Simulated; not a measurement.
# Sc4Au3PdSi4, r2SCAN: a self-consistent calculation at fixed positions

Program: an electronic-structure code (development build), plane waves with its own PAW datasets. The cell is a crystal's, with a point defect. It was generated, and needn't be a real material.

## Input

Lengths are in Å, energies in eV and positions fractional. Keys for the starting density, mixing and convergence are left out.

```yaml
crystal:
  lattice:
    - [6.335258, 3.488051, -0.013829]
    - [-2.167574, 3.584737, -0.009263]
    - [-0.003688, -0.019404, 6.970074]
  atoms:
    - { symbol: Sc, position: [0.035641, 0.967291, 0.483825] }
    - { symbol: Sc, position: [0.500303, 0.412136, 0.531486] }
    - { symbol: Au, position: [0.345166, 0.029199, 0.243069] }
    - { symbol: Au, position: [0.821743, 0.433551, 0.224283] }
    - { symbol: Au, position: [0.351877, 0.015812, 0.798892] }
    - { symbol: Pd, position: [0.840047, 0.458496, 0.754961] }
    - { symbol: Sc, position: [0.992546, 0.004456, 0.996655] }
    - { symbol: Sc, position: [0.50091, 0.509686, 0.932914] }
    - { symbol: Si, position: [0.171492, 0.510452, 0.275583] }
    - { symbol: Si, position: [0.64569, 0.996123, 0.277158] }
    - { symbol: Si, position: [0.146363, 0.530778, 0.703946] }
    - { symbol: Si, position: [0.632451, 0.018241, 0.675221] }
kpoints:
  mp_grid: { grid: [3, 4, 3], shift: [0.5, 0.0, 0.0] }
magnetization:
  spin_polarized: false
scf:
  occupations: { method: methfessel_paxton, width: 0.1522 }
  lower_state_search: "off"
hamiltonian:
  pseudopotentials: { kind: paw }
  xc: r2scan
basis:
  ecutwfc: 500
```

## Result

- Free energy: -57600.1367 eV per cell, -4800.0114 eV per atom (its zero depends on the PAW datasets)
- Energy extrapolated to zero smearing: -57600.1342 eV per cell
- Valence electrons: 135
- k-points at the start of the run: 19
- Spin: not polarised

Electrons near each atom are the smooth valence density's integral over a sphere (radii in Å: Sc 1.40, Au 1.40, Pd 1.40, Si 1.40). The spheres may overlap, only waves up to 11 Å⁻¹ are summed, and the values aren't ionic charges.

| Atom | Electrons |
|---|---|
| Sc 1 | 9.60 |
| Sc 2 | 9.97 |
| Au 3 | 18.32 |
| Au 4 | 18.16 |
| Au 5 | 18.39 |
| Pd 6 | 17.61 |
| Sc 7 | 9.41 |
| Sc 8 | 9.73 |
| Si 9 | 3.57 |
| Si 10 | 3.96 |
| Si 11 | 3.66 |
| Si 12 | 4.08 |

Long-wave Fourier components of the smooth valence density, as its integral over the cell times exp(-iG·r), in electrons:

| h k l | d, Å | Re | Im |
|---|---|---|---|
| 1 0 0 | 7.226 | -4.62 | -0.68 |
| 0 0 1 | 6.970 | 5.16 | 3.45 |
| 1 0 -1 | 5.026 | -0.56 | 4.79 |
| 1 0 1 | 5.007 | -0.65 | -4.00 |
| 0 1 0 | 4.186 | 2.73 | -15.8 |
| 1 -1 0 | 3.687 | -9.98 | -43.1 |
| 2 0 0 | 3.613 | 3.61 | 39.2 |
| 0 1 -1 | 3.595 | 3.98 | 6.92 |
| 0 1 1 | 3.581 | -0.83 | -4.99 |
| 1 1 0 | 3.560 | 1.49 | -36.4 |
| 0 0 2 | 3.485 | -29.2 | 6.25 |
| 1 -1 1 | 3.262 | -1.86 | 3.07 |
| 1 -1 -1 | 3.257 | -1.83 | -1.38 |
| 2 0 -1 | 3.213 | -0.73 | 3.18 |

This state isn't known to be the ground state.
